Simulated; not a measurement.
# Cs2Se6Sn2Zn2, r2SCAN: a self-consistent calculation at fixed positions

Program: an electronic-structure code (development build), plane waves with its own PAW datasets. The cell is a known structure type with other elements put in, then strained and with its atoms displaced. It was generated, and needn't be a real material.

## Input

Lengths are in Å, energies in eV and positions fractional. Keys for the starting density, mixing and convergence are left out.

```yaml
crystal:
  lattice:
    - [4.094156, 0.002763, 0.048613]
    - [2.041801, -7.962611, 0.088744]
    - [-0.128296, 0.089058, -11.210403]
  atoms:
    - { symbol: Cs, position: [0.766063, 0.542677, 0.768622] }
    - { symbol: Cs, position: [0.247746, 0.50865, 0.217258] }
    - { symbol: Se, position: [0.36018, 0.254124, 0.931268] }
    - { symbol: Se, position: [0.610166, 0.744001, 0.430711] }
    - { symbol: Se, position: [0.611885, 0.769132, 0.041048] }
    - { symbol: Se, position: [0.335715, 0.242097, 0.569996] }
    - { symbol: Sn, position: [0.941497, 0.003657, 0.007937] }
    - { symbol: Sn, position: [0.991015, 0.019254, 0.48916] }
    - { symbol: Se, position: [0.039211, 0.878842, 0.754016] }
    - { symbol: Se, position: [0.950875, 0.07286, 0.253117] }
    - { symbol: Zn, position: [0.506751, 0.105086, 0.746492] }
    - { symbol: Zn, position: [0.541863, 0.889685, 0.284614] }
kpoints:
  mp_grid: { grid: [5, 3, 2], shift: [0.5, 0.5, 0.0] }
magnetization:
  spin_polarized: false
scf:
  occupations: { method: cold, width: 0.1149 }
  lower_state_search: "off"
hamiltonian:
  pseudopotentials: { kind: paw }
  xc: r2scan
basis:
  ecutwfc: 500
```

## Result

- Free energy: -62977.5587 eV per cell, -5248.1299 eV per atom (its zero depends on the PAW datasets)
- Energy extrapolated to zero smearing: -62977.5602 eV per cell
- Valence electrons: 166
- k-points at the start of the run: 16
- Spin: not polarised

Electrons near each atom are the smooth valence density's integral over a sphere (radii in Å: Cs 1.40, Se 1.40, Sn 1.40, Zn 1.40). The spheres may overlap, only waves up to 11 Å⁻¹ are summed, and the values aren't ionic charges.

| Atom | Electrons |
|---|---|
| Cs 1 | 6.70 |
| Cs 2 | 6.69 |
| Se 3 | 15.01 |
| Se 4 | 15.30 |
| Se 5 | 15.02 |
| Se 6 | 15.09 |
| Sn 7 | 12.00 |
| Sn 8 | 12.05 |
| Se 9 | 15.00 |
| Se 10 | 15.13 |
| Zn 11 | 11.34 |
| Zn 12 | 11.69 |

Long-wave Fourier components of the smooth valence density, as its integral over the cell times exp(-iG·r), in electrons:

| h k l | d, Å | Re | Im |
|---|---|---|---|
| 0 0 1 | 11.207 | 0.94 | 1.49 |
| 0 1 0 | 7.963 | 54.1 | 4.58 |
| 0 1 -1 | 6.541 | -20.5 | 4.60 |
| 0 1 1 | 6.443 | 14.8 | -2.27 |
| 0 0 2 | 5.604 | 2.40 | 8.42 |
| 0 1 -2 | 4.618 | 2.68 | -6.42 |
| 0 1 2 | 4.548 | -11.7 | -0.02 |
| 0 2 0 | 3.982 | -10.1 | -1.40 |
| 1 0 0 | 3.966 | -8.92 | 3.39 |
| 1 1 0 | 3.963 | -12.6 | 5.13 |
| 0 2 -1 | 3.771 | 2.54 | 15.6 |
| 1 1 -1 | 3.768 | 22.4 | 14.2 |
| 1 0 -1 | 3.761 | -14.6 | 3.93 |
| 0 0 3 | 3.736 | 8.11 | -2.54 |

This state isn't known to be the ground state.
